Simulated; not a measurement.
# Yb4Sb6, PBE: a self-consistent calculation at fixed positions

Program: an electronic-structure code (development build), plane waves with its own PAW datasets. The cell is a known structure type with other elements put in, then strained and with its atoms displaced. It was generated, and needn't be a real material.

## Input

Lengths are in Å, energies in eV and positions fractional. Keys for the starting density, mixing and convergence are left out.

```yaml
crystal:
  lattice:
    - [4.467099, -0.143177, 0.019936]
    - [2.503541, -8.74513, 0.225641]
    - [-0.030986, 0.177758, -6.943286]
  atoms:
    - { symbol: Yb, position: [0.307038, 0.389563, 0.478037] }
    - { symbol: Yb, position: [0.706776, 0.601646, 0.969136] }
    - { symbol: Yb, position: [0.480698, 0.035733, 0.78983] }
    - { symbol: Yb, position: [0.548742, 0.943943, 0.259407] }
    - { symbol: Sb, position: [0.096294, 0.804101, 0.618002] }
    - { symbol: Sb, position: [0.884193, 0.20371, 0.099225] }
    - { symbol: Sb, position: [0.073677, 0.866402, 0.001809] }
    - { symbol: Sb, position: [0.925122, 0.133462, 0.491764] }
    - { symbol: Sb, position: [0.314596, 0.354192, 0.988656] }
    - { symbol: Sb, position: [0.661788, 0.648347, 0.481765] }
kpoints:
  mp_grid: { grid: [4, 2, 3], shift: [0.0, 0.5, 0.5] }
magnetization:
  spin_polarized: false
scf:
  occupations: { method: fermi_dirac }
  lower_state_search: "off"
hamiltonian:
  pseudopotentials: { kind: paw }
  xc: pbe
basis:
  ecutwfc: 420
```

## Result

- Free energy: -94089.7028 eV per cell, -9408.9703 eV per atom (its zero depends on the PAW datasets)
- Energy extrapolated to zero smearing: -94089.5480 eV per cell
- Valence electrons: 186
- k-points at the start of the run: 12
- Spin: not polarised

Electrons near each atom are the smooth valence density's integral over a sphere (radii in Å: Yb 1.40, Sb 1.40). The spheres may overlap, only waves up to 11 Å⁻¹ are summed, and the values aren't ionic charges.

| Atom | Electrons |
|---|---|
| Yb 1 | 22.02 |
| Yb 2 | 22.04 |
| Yb 3 | 22.17 |
| Yb 4 | 22.18 |
| Sb 5 | 13.30 |
| Sb 6 | 13.28 |
| Sb 7 | 13.40 |
| Sb 8 | 13.29 |
| Sb 9 | 13.33 |
| Sb 10 | 13.28 |

Long-wave Fourier components of the smooth valence density, as its integral over the cell times exp(-iG·r), in electrons:

| h k l | d, Å | Re | Im |
|---|---|---|---|
| 0 1 0 | 8.652 | 18.2 | 1.70 |
| 0 0 1 | 6.937 | 5.02 | 0.35 |
| 0 1 -1 | 5.549 | 8.89 | 4.70 |
| 0 1 1 | 5.285 | -2.78 | 4.02 |
| 1 1 0 | 4.386 | -22.1 | 1.48 |
| 0 2 0 | 4.326 | 14.8 | 5.66 |
| 1 0 0 | 4.255 | -22.3 | 4.43 |
| 0 2 -1 | 3.756 | -11.1 | -8.88 |
| 1 1 -1 | 3.740 | 1.91 | -16.2 |
| 1 1 1 | 3.676 | -10.4 | -15.8 |
| 1 2 0 | 3.641 | 18.6 | 0.28 |
| 1 0 1 | 3.637 | 11.1 | 16.3 |
| 1 0 -1 | 3.617 | -12.1 | 14.8 |
| 0 2 1 | 3.591 | 19.7 | -4.19 |

This state isn't known to be the ground state.
